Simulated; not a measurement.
# NiLu, PBE: a self-consistent calculation at fixed positions

Program: an electronic-structure code (development build), plane waves with its own PAW datasets. The cell is a known structure type with other elements put in, at an estimated volume. It was generated, and needn't be a real material.

## Input

Lengths are in Å, energies in eV and positions fractional. Keys for the starting density, mixing and convergence are left out.

```yaml
crystal:
  lattice:
    - [3.198875, 0.0, 0.0]
    - [0.0, 3.198875, 0.0]
    - [0.0, 0.0, 3.198875]
  atoms:
    - { symbol: Ni, position: [0.5, 0.5, 0.5] }
    - { symbol: Lu, position: [0.0, 0.0, 0.0] }
kpoints:
  mp_grid: { grid: [6, 6, 6], shift: [0.5, 0.5, 0.5] }
magnetization:
  spin_polarized: false
scf:
  occupations: { method: fermi_dirac }
  lower_state_search: "off"
hamiltonian:
  pseudopotentials: { kind: paw }
  xc: pbe
basis:
  ecutwfc: 420
```

## Result

- Free energy: -20572.9102 eV per cell, -10286.4551 eV per atom (its zero depends on the PAW datasets)
- Energy extrapolated to zero smearing: -20572.8734 eV per cell
- Valence electrons: 43
- k-points at the start of the run: 10
- Spin: not polarised

Electrons near each atom are the smooth valence density's integral over a sphere (radii in Å: Ni 1.38, Lu 1.40). The spheres may overlap, only waves up to 11 Å⁻¹ are summed, and the values aren't ionic charges.

| Atom | Electrons |
|---|---|
| Ni 1 | 17.77 |
| Lu 2 | 23.15 |

Long-wave Fourier components of the smooth valence density, as the integral over the cell of the density times exp(-iG·r), in electrons:

| h k l | d, Å | Re | Im |
|---|---|---|---|
| 0 0 1 | 3.199 | 3.77 | 0.00 |
| 0 1 0 | 3.199 | 3.77 | 0.00 |
| 1 0 0 | 3.199 | 3.77 | 0.00 |
| 0 1 1 | 2.262 | 25.6 | 0.00 |
| 0 1 -1 | 2.262 | 25.6 | 0.00 |
| 1 0 1 | 2.262 | 25.6 | 0.00 |
| 1 0 -1 | 2.262 | 25.6 | 0.00 |
| 1 1 0 | 2.262 | 25.6 | 0.00 |
| 1 -1 0 | 2.262 | 25.6 | 0.00 |
| 1 1 1 | 1.847 | 1.84 | 0.00 |
| 1 1 -1 | 1.847 | 1.84 | 0.00 |
| 1 -1 1 | 1.847 | 1.84 | 0.00 |
| 1 -1 -1 | 1.847 | 1.84 | 0.00 |
| 0 0 2 | 1.599 | 17.9 | 0.00 |

This state isn't known to be the ground state. Spin polarisation was switched off, and a magnetic state may lie much lower.
